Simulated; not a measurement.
# YOs2Si2, PBEsol +U with spin-orbit coupling: a self-consistent calculation at fixed positions

Program: an electronic-structure code (development build), plane waves with its own PAW datasets. The cell matches entry 1538234 of the Crystallography Open Database, at 0.995 times its volume per atom.

## Input

Lengths are in Å, energies in eV and positions fractional. Keys for the starting density, mixing and convergence are left out.

```yaml
crystal:
  lattice:
    - [0.0, 4.127887, 0.0]
    - [4.127887, 0.0, 0.0]
    - [2.063944, 2.063944, -4.836597]
  atoms:
    - { symbol: "Y", position: [0.0, 0.0, 0.0] }
    - { symbol: Os, position: [0.75, 0.25, 0.5] }
    - { symbol: Os, position: [0.25, 0.75, 0.5] }
    - { symbol: Si, position: [0.375, 0.375, 0.25] }
    - { symbol: Si, position: [0.625, 0.625, 0.75] }
kpoints:
  mp_grid: { grid: [5, 5, 4], shift: [0.5, 0.5, 0.5] }
magnetization:
  noncollinear: true
  spin_orbit: true
scf:
  occupations: { method: cold, width: 0.049 }
hamiltonian:
  pseudopotentials: { kind: paw_fr }
  xc: pbesol
  hubbard:
    projectors: all-electron-ortho-atomic
    sites: [{ species: Os, l: d, u: 8.5, j: 0.78 }]
    double_counting: amf
basis:
  ecutwfc: 420
```

## Result

- Free energy: -27602.9217 eV per cell, -5520.5843 eV per atom (its zero depends on the PAW datasets)
- Energy extrapolated to zero smearing: -27602.9216 eV per cell
- Valence electrons: 51
- k-points at the start of the run: 50 (the crystal's symmetry wasn't imposed)
- Spin: spinor wavefunctions, with every site's spin moment under 0.01 μB

Electrons near each atom are the smooth valence density's integral over a sphere (radii in Å: Y 1.40, Os 1.40, Si 1.40). The spheres may overlap, only waves up to 11 Å⁻¹ are summed, and the values aren't ionic charges.

| Atom | Electrons |
|---|---|
| Y 1 | 8.92 |
| Os 2 | 15.12 |
| Os 3 | 15.11 |
| Si 4 | 4.16 |
| Si 5 | 4.16 |

Eigenvalues of the Hubbard occupation matrices (spin and orbital together):

- Os 2 5d: 0.29 0.29 0.66 0.66 0.81 0.81 0.87 0.87 0.88 0.88
- Os 3 5d: 0.27 0.27 0.66 0.66 0.82 0.82 0.87 0.87 0.88 0.88

Long-wave Fourier components of the smooth valence density, as its integral over the cell times exp(-iG·r), in electrons:

| h k l | d, Å | Re | Im |
|---|---|---|---|
| 0 0 1 | 4.837 | -17.5 | 0.00 |
| 0 1 1 | 3.797 | 4.08 | 0.03 |
| 1 0 1 | 3.797 | 4.08 | -0.03 |
| 0 1 0 | 3.797 | 4.08 | 0.02 |
| 1 0 0 | 3.797 | 4.08 | -0.02 |
| 1 -1 0 | 2.919 | -10.6 | -0.01 |
| 1 1 1 | 2.919 | -10.5 | 0.00 |
| 0 1 2 | 2.541 | 5.06 | -0.04 |
| 1 0 2 | 2.541 | 5.06 | 0.04 |
| 0 1 -1 | 2.541 | 5.06 | -0.05 |
| 1 0 -1 | 2.541 | 5.06 | 0.05 |
| 1 1 2 | 2.499 | 18.6 | 0.00 |
| 1 -1 1 | 2.499 | 18.7 | 0.00 |
| 1 -1 -1 | 2.499 | 18.7 | 0.00 |

A later search on this cell and these settings reached a state 235 meV per atom lower, so the state above isn't the ground state.
